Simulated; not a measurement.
# FeAlF5Cl6Ga2, PBE: a self-consistent calculation at fixed positions

Program: an electronic-structure code (development build), plane waves with its own PAW datasets. The cell is a stack of two films. It was generated, and needn't be a real material.

## Input

Lengths are in Å, energies in eV and positions fractional. Keys for the starting density, mixing and convergence are left out.

```yaml
crystal:
  lattice:
    - [7.016144, 0.069144, 0.059889]
    - [-3.27137, 6.203076, 0.038955]
    - [0.06665, 0.084923, 7.892609]
  atoms:
    - { symbol: Fe, position: [0.34867, 0.80353, 0.06326] }
    - { symbol: Al, position: [0.850679, 0.296603, 0.052805] }
    - { symbol: F, position: [0.100134, 0.555802, 0.066619] }
    - { symbol: F, position: [0.61176, 0.071968, 0.083408] }
    - { symbol: F, position: [0.985087, 0.193394, 0.21651] }
    - { symbol: F, position: [0.51811, 0.625576, 0.043139] }
    - { symbol: F, position: [0.191557, 0.973885, 0.099389] }
    - { symbol: Cl, position: [0.981252, 0.557902, 0.402653] }
    - { symbol: Cl, position: [0.788798, 0.753235, 0.793213] }
    - { symbol: Cl, position: [0.984909, 0.341423, 0.794487] }
    - { symbol: Cl, position: [0.819028, 0.023795, 0.382064] }
    - { symbol: Cl, position: [0.390527, 0.954159, 0.695547] }
    - { symbol: Cl, position: [0.416907, 0.419277, 0.458206] }
    - { symbol: Ga, position: [0.714532, 0.036175, 0.821152] }
    - { symbol: Ga, position: [0.124537, 0.363574, 0.369739] }
kpoints:
  mp_grid: { grid: [3, 3, 3], shift: [0.5, 0.5, 0.0] }
magnetization:
  spin_polarized: false
scf:
  occupations: { method: methfessel_paxton, width: 0.2562 }
  lower_state_search: "off"
hamiltonian:
  pseudopotentials: { kind: paw }
  xc: pbe
basis:
  ecutwfc: 420
```

## Result

- Free energy: -23100.9060 eV per cell, -1540.0604 eV per atom (its zero depends on the PAW datasets)
- Energy extrapolated to zero smearing: -23100.8775 eV per cell
- Valence electrons: 122
- k-points at the start of the run: 14
- Spin: not polarised

Electrons near each atom are the smooth valence density's integral over a sphere (radii in Å: Fe 1.40, Al 1.40, F 0.96, Cl 1.28, Ga 1.40). The spheres may overlap, only waves up to 11 Å⁻¹ are summed, and the values aren't ionic charges.

| Atom | Electrons |
|---|---|
| Fe 1 | 15.79 |
| Al 2 | 3.32 |
| F 3 | 6.79 |
| F 4 | 6.78 |
| F 5 | 6.94 |
| F 6 | 6.60 |
| F 7 | 6.61 |
| Cl 8 | 6.31 |
| Cl 9 | 6.14 |
| Cl 10 | 6.33 |
| Cl 11 | 6.45 |
| Cl 12 | 6.12 |
| Cl 13 | 6.28 |
| Ga 14 | 12.24 |
| Ga 15 | 13.38 |

Long-wave Fourier components of the smooth valence density, as its integral over the cell times exp(-iG·r), in electrons:

| h k l | d, Å | Re | Im |
|---|---|---|---|
| 0 0 1 | 7.890 | 23.6 | -14.4 |
| 1 0 0 | 6.237 | 6.72 | -6.09 |
| 0 1 0 | 6.234 | 9.75 | 1.00 |
| 1 -1 0 | 5.989 | -24.7 | 37.5 |
| 1 0 1 | 4.953 | -34.4 | -13.8 |
| 0 1 1 | 4.943 | 10.1 | 31.1 |
| 0 1 -1 | 4.842 | 22.2 | 9.41 |
| 1 0 -1 | 4.835 | 7.02 | 9.04 |
| 1 -1 1 | 4.778 | -13.7 | 3.50 |
| 1 -1 -1 | 4.762 | -27.1 | 3.28 |
| 0 0 2 | 3.945 | 6.14 | 0.69 |
| 1 1 0 | 3.651 | -6.84 | -4.21 |
| 2 -1 0 | 3.504 | -10.2 | 15.3 |
| 1 -2 0 | 3.502 | -26.1 | 4.45 |

This state isn't known to be the ground state.
